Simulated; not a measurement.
# O6W2, r2SCAN: a self-consistent calculation at fixed positions

Program: an electronic-structure code (development build), plane waves with its own PAW datasets. The cell matches entry 1521534 of the Crystallography Open Database, at 1.000 times its volume per atom.

## Input

Lengths are in Å, energies in eV and positions fractional. Keys for the starting density, mixing and convergence are left out.

```yaml
crystal:
  lattice:
    - [5.558, 0.0, 0.0]
    - [0.0, 5.558, 0.0]
    - [0.0, 0.0, 3.745]
  atoms:
    - { symbol: O, position: [0.25, 0.25, 0.478] }
    - { symbol: O, position: [0.75, 0.75, 0.522] }
    - { symbol: W, position: [0.25, 0.25, 0.9271] }
    - { symbol: W, position: [0.75, 0.75, 0.0729] }
    - { symbol: O, position: [0.0, 0.0, 0.0] }
    - { symbol: O, position: [0.5, 0.0, 0.0] }
    - { symbol: O, position: [0.5, 0.5, 0.0] }
    - { symbol: O, position: [0.0, 0.5, 0.0] }
kpoints:
  mp_grid: { grid: [3, 3, 5], shift: [0.0, 0.0, 0.0] }
magnetization:
  spin_polarized: false
scf:
  occupations: { method: tetrahedron }
  lower_state_search: "off"
hamiltonian:
  pseudopotentials: { kind: paw }
  xc: r2scan
basis:
  ecutwfc: 500
```

## Result

- Free energy: -24207.6068 eV per cell, -3025.9508 eV per atom (its zero depends on the PAW datasets)
- Valence electrons: 64
- k-points at the start of the run: 9
- Spin: not polarised

Electrons near each atom are the smooth valence density's integral over a sphere (radii in Å: O 0.95, W 1.40). The spheres may overlap, only waves up to 11 Å⁻¹ are summed, and the values aren't ionic charges.

| Atom | Electrons |
|---|---|
| O 1 | 5.95 |
| O 2 | 5.95 |
| W 3 | 13.38 |
| W 4 | 13.38 |
| O 5 | 5.73 |
| O 6 | 5.73 |
| O 7 | 5.73 |
| O 8 | 5.73 |

Long-wave Fourier components of the smooth valence density, as its integral over the cell times exp(-iG·r), in electrons:

| h k l | d, Å | Re | Im |
|---|---|---|---|
| 1 1 0 | 3.930 | -27.9 | 0.00 |
| 1 -1 0 | 3.930 | 27.9 | 0.00 |
| 0 0 1 | 3.745 | 25.6 | 0.00 |
| 0 1 1 | 3.106 | 5.29 | 0.00 |
| 0 1 -1 | 3.106 | -5.29 | 0.00 |
| 1 0 1 | 3.106 | 5.29 | 0.00 |
| 1 0 -1 | 3.106 | -5.29 | 0.00 |
| 0 2 0 | 2.779 | -4.38 | 0.00 |
| 2 0 0 | 2.779 | -4.38 | 0.00 |
| 1 1 1 | 2.711 | -2.93 | 0.00 |
| 1 1 -1 | 2.711 | -2.93 | 0.00 |
| 1 -1 1 | 2.711 | 2.93 | 0.00 |
| 1 -1 -1 | 2.711 | 2.93 | 0.00 |
| 0 2 1 | 2.232 | 12.2 | 0.00 |

This state isn't known to be the ground state.
